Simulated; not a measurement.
# FeNi, PBE: a self-consistent calculation at fixed positions

Program: an electronic-structure code (development build), plane waves with its own PAW datasets. The cell is a known structure type with other elements put in, at an estimated volume, with no exact symmetry. It was generated, and needn't be a real material.

## Input

Lengths are in Å, energies in eV and positions fractional. Keys for the starting density, mixing and convergence are left out.

```yaml
crystal:
  lattice:
    - [2.85793751, 0.05911518, 0.05876666]
    - [0.07355533, 2.81405717, -0.02850461]
    - [-0.01865987, -0.10549279, 2.717474]
  atoms:
    - { symbol: Fe, position: [0.016517378, 0.017246154, 0.995525491], spin: 2.29, spin_axis: [0.0, 0.0, 1.0] }
    - { symbol: Ni, position: [0.470986534, 0.484728914, 0.501686759], spin: 1.15, spin_axis: [1.0, 0.0, 0.0] }
kpoints:
  mp_grid: { grid: [6, 6, 7], shift: [0.5, 0.5, 0.0] }
magnetization:
  noncollinear: true
  spin_orbit: false
scf:
  occupations: { method: fermi_dirac }
hamiltonian:
  pseudopotentials: { kind: paw }
  xc: pbe
basis:
  ecutwfc: 420
```

## Result

The moments were held by a constraint that the input above leaves out: spin_locking {"lock_directions": true}.

- Free energy: -10319.7072 eV per cell, -5159.8536 eV per atom (its zero depends on the PAW datasets)
- Energy extrapolated to zero smearing: -10319.6462 eV per cell
- Valence electrons: 34
- k-points at the start of the run: 126
- Spin: spinor wavefunctions
- Total spin moment of the cell: about (0.0, 0.0, 2.6) μB

Electrons near each atom are the smooth valence density's integral over a sphere (radii in Å: Fe 1.40, Ni 1.38). The spheres may overlap, only waves up to 11 Å⁻¹ are summed, and the values aren't ionic charges. The spin moments are the program's own, under a smooth weight round each atom that overlaps its neighbours', so an atom can show some of a neighbour's spin and they needn't add up to the total.

| Atom | Electrons | Spin moment (x, y, z), μB |
|---|---|---|
| Fe 1 | 15.99 | 0.00, 0.00, 2.45 |
| Ni 2 | 18.11 | 0.00, 0.00, 0.09 |

Long-wave Fourier components of the smooth valence density, as its integral over the cell times exp(-iG·r), in electrons:

| h k l | d, Å | Re | Im |
|---|---|---|---|
| 1 0 0 | 2.856 | -2.04 | -3.58 |
| 0 1 0 | 2.809 | -2.20 | -2.46 |
| 0 0 1 | 2.716 | -2.21 | 0.44 |
| 1 1 0 | 2.051 | 18.6 | 1.12 |
| 0 1 -1 | 2.003 | 18.7 | -0.03 |
| 1 0 1 | 1.983 | 18.5 | 1.14 |
| 1 -1 0 | 1.957 | 18.4 | 0.92 |
| 1 0 -1 | 1.953 | 18.1 | 0.89 |
| 0 1 1 | 1.906 | 17.9 | 0.22 |
| 1 1 -1 | 1.657 | -1.76 | -4.10 |
| 1 -1 1 | 1.623 | -1.89 | -0.43 |
| 1 1 1 | 1.617 | -1.72 | -3.44 |
| 1 -1 -1 | 1.555 | -1.84 | -0.93 |
| 2 0 0 | 1.428 | 12.2 | 1.48 |
